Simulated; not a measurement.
# H6Pt2, PBE: a self-consistent calculation at fixed positions

Program: an electronic-structure code (development build), plane waves with its own PAW datasets. The cell is a known structure type with other elements put in, then strained and with its atoms displaced. It was generated, and needn't be a real material.

## Input

Lengths are in Å, energies in eV and positions fractional. Keys for the starting density, mixing and convergence are left out.

```yaml
crystal:
  lattice:
    - [4.107434, -0.000283, -0.000748]
    - [-0.000283, 4.107566, -0.00057]
    - [-0.000748, -0.00057, 4.110794]
  atoms:
    - { symbol: H, position: [0.204557, 0.994425, 0.51559] }
    - { symbol: H, position: [0.529957, 0.76495, 0.011863] }
    - { symbol: H, position: [0.757498, 0.005466, 0.504954] }
    - { symbol: H, position: [0.494906, 0.296836, 0.015854] }
    - { symbol: H, position: [0.000818, 0.501234, 0.732266] }
    - { symbol: H, position: [0.995692, 0.487552, 0.242736] }
    - { symbol: Pt, position: [0.983128, 0.940929, 0.017122] }
    - { symbol: Pt, position: [0.441068, 0.473404, 0.501893] }
kpoints:
  mp_grid: { grid: [5, 5, 5], shift: [0.0, 0.0, 0.0] }
magnetization:
  spin_polarized: false
scf:
  occupations: { method: fermi_dirac }
  lower_state_search: "off"
hamiltonian:
  pseudopotentials: { kind: paw }
  xc: pbe
basis:
  ecutwfc: 420
```

## Result

- Free energy: -25134.4935 eV per cell, -3141.8117 eV per atom (its zero depends on the PAW datasets)
- Energy extrapolated to zero smearing: -25134.4419 eV per cell
- Valence electrons: 42
- k-points at the start of the run: 63
- Spin: not polarised

Electrons near each atom are the smooth valence density's integral over a sphere (radii in Å: H 0.66, Pt 1.40). The spheres may overlap, only waves up to 11 Å⁻¹ are summed, and the values aren't ionic charges.

| Atom | Electrons |
|---|---|
| H 1 | 0.49 |
| H 2 | 0.50 |
| H 3 | 0.47 |
| H 4 | 0.48 |
| H 5 | 0.50 |
| H 6 | 0.50 |
| Pt 7 | 16.65 |
| Pt 8 | 16.64 |

Long-wave Fourier components of the smooth valence density, as its integral over the cell times exp(-iG·r), in electrons:

| h k l | d, Å | Re | Im |
|---|---|---|---|
| 0 0 1 | 4.111 | -0.12 | -1.33 |
| 0 1 0 | 4.108 | -0.88 | 2.64 |
| 1 0 0 | 4.107 | 1.09 | -3.30 |
| 1 0 -1 | 2.906 | 18.5 | 6.16 |
| 0 1 -1 | 2.906 | 18.4 | 6.70 |
| 0 1 1 | 2.905 | 19.2 | 4.52 |
| 1 0 1 | 2.905 | 19.0 | 3.91 |
| 1 -1 0 | 2.905 | 19.6 | -0.55 |
| 1 1 0 | 2.904 | 17.3 | 10.3 |
| 1 1 -1 | 2.373 | -0.32 | 0.24 |
| 1 -1 -1 | 2.372 | 0.14 | -3.07 |
| 1 -1 1 | 2.372 | -0.27 | -4.63 |
| 1 1 1 | 2.372 | 0.40 | -1.17 |
| 0 0 2 | 2.055 | 13.9 | -1.93 |

This state isn't known to be the ground state.
